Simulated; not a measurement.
# Li4Zn2Sn2Se8, PBE: a self-consistent calculation at fixed positions

Program: an electronic-structure code (development build), plane waves with its own PAW datasets. The cell matches entry 7035178 of the Crystallography Open Database, at 1.008 times its volume per atom.

## Input

Lengths are in Å, energies in eV and positions fractional. Keys for the starting density, mixing and convergence are left out.

```yaml
crystal:
  lattice:
    - [6.703045, 0.0, 0.0]
    - [0.0, 7.049488, 0.0]
    - [-0.00728, 0.0, 8.346118]
  atoms:
    - { symbol: Li, position: [0.375, 0.159, 0.358] }
    - { symbol: Li, position: [0.875, 0.841, 0.858] }
    - { symbol: Li, position: [0.371, 0.6693, 0.092] }
    - { symbol: Li, position: [0.871, 0.3307, 0.592] }
    - { symbol: Zn, position: [0.36664, 0.67509, 0.61002] }
    - { symbol: Zn, position: [0.86664, 0.32491, 0.11002] }
    - { symbol: Sn, position: [0.86643, 0.82667, 0.35889] }
    - { symbol: Sn, position: [0.36643, 0.17333, 0.85889] }
    - { symbol: Se, position: [0.48956, 0.8181, 0.36109] }
    - { symbol: Se, position: [0.98956, 0.1819, 0.86109] }
    - { symbol: Se, position: [0.48933, 0.343, 0.61073] }
    - { symbol: Se, position: [0.98933, 0.657, 0.11073] }
    - { symbol: Se, position: [0.48955, 0.83501, 0.8544] }
    - { symbol: Se, position: [0.98955, 0.16499, 0.3544] }
    - { symbol: Se, position: [0.997, 0.67102, 0.60871] }
    - { symbol: Se, position: [0.497, 0.32898, 0.10871] }
kpoints:
  mp_grid: { grid: [3, 3, 2], shift: [0.0, 0.0, 0.0] }
magnetization:
  spin_polarized: false
scf:
  occupations: { method: gaussian, width: 0.2833 }
  lower_state_search: "off"
hamiltonian:
  pseudopotentials: { kind: paw }
  xc: pbe
basis:
  ecutwfc: 420
```

## Result

- Free energy: -63270.8122 eV per cell, -3954.4258 eV per atom (its zero depends on the PAW datasets)
- Energy extrapolated to zero smearing: -63270.8122 eV per cell
- Valence electrons: 192
- k-points at the start of the run: 8
- Spin: not polarised

Electrons near each atom are the smooth valence density's integral over a sphere (radii in Å: Li 1.40, Zn 1.40, Sn 1.40, Se 1.40). The spheres may overlap, only waves up to 11 Å⁻¹ are summed, and the values aren't ionic charges.

| Atom | Electrons |
|---|---|
| Li 1 | 2.78 |
| Li 2 | 2.78 |
| Li 3 | 2.83 |
| Li 4 | 2.83 |
| Zn 5 | 11.31 |
| Zn 6 | 11.31 |
| Sn 7 | 12.34 |
| Sn 8 | 12.34 |
| Se 9 | 15.11 |
| Se 10 | 15.11 |
| Se 11 | 15.10 |
| Se 12 | 15.10 |
| Se 13 | 15.12 |
| Se 14 | 15.12 |
| Se 15 | 15.11 |
| Se 16 | 15.11 |

Long-wave Fourier components of the smooth valence density, as the integral over the cell of the density times exp(-iG·r), in electrons:

| h k l | d, Å | Re | Im |
|---|---|---|---|
| 0 1 0 | 7.050 | -1.38 | 0.00 |
| 0 1 1 | 5.386 | 2.67 | -23.8 |
| 0 1 -1 | 5.386 | -2.67 | -23.8 |
| 1 0 -1 | 5.228 | -17.9 | 18.7 |
| 1 0 1 | 5.224 | 20.4 | -15.3 |
| 1 1 0 | 4.858 | 0.50 | -0.84 |
| 1 -1 0 | 4.858 | -0.50 | 0.84 |
| 1 1 -1 | 4.199 | -9.19 | -6.40 |
| 1 -1 -1 | 4.199 | -9.19 | -6.40 |
| 1 1 1 | 4.197 | -8.18 | -9.24 |
| 1 -1 1 | 4.197 | -8.18 | -9.24 |
| 0 0 2 | 4.173 | -0.82 | 0.53 |
| 0 1 2 | 3.591 | -14.2 | 66.9 |
| 0 1 -2 | 3.591 | -14.2 | -66.9 |

This state isn't known to be the ground state.
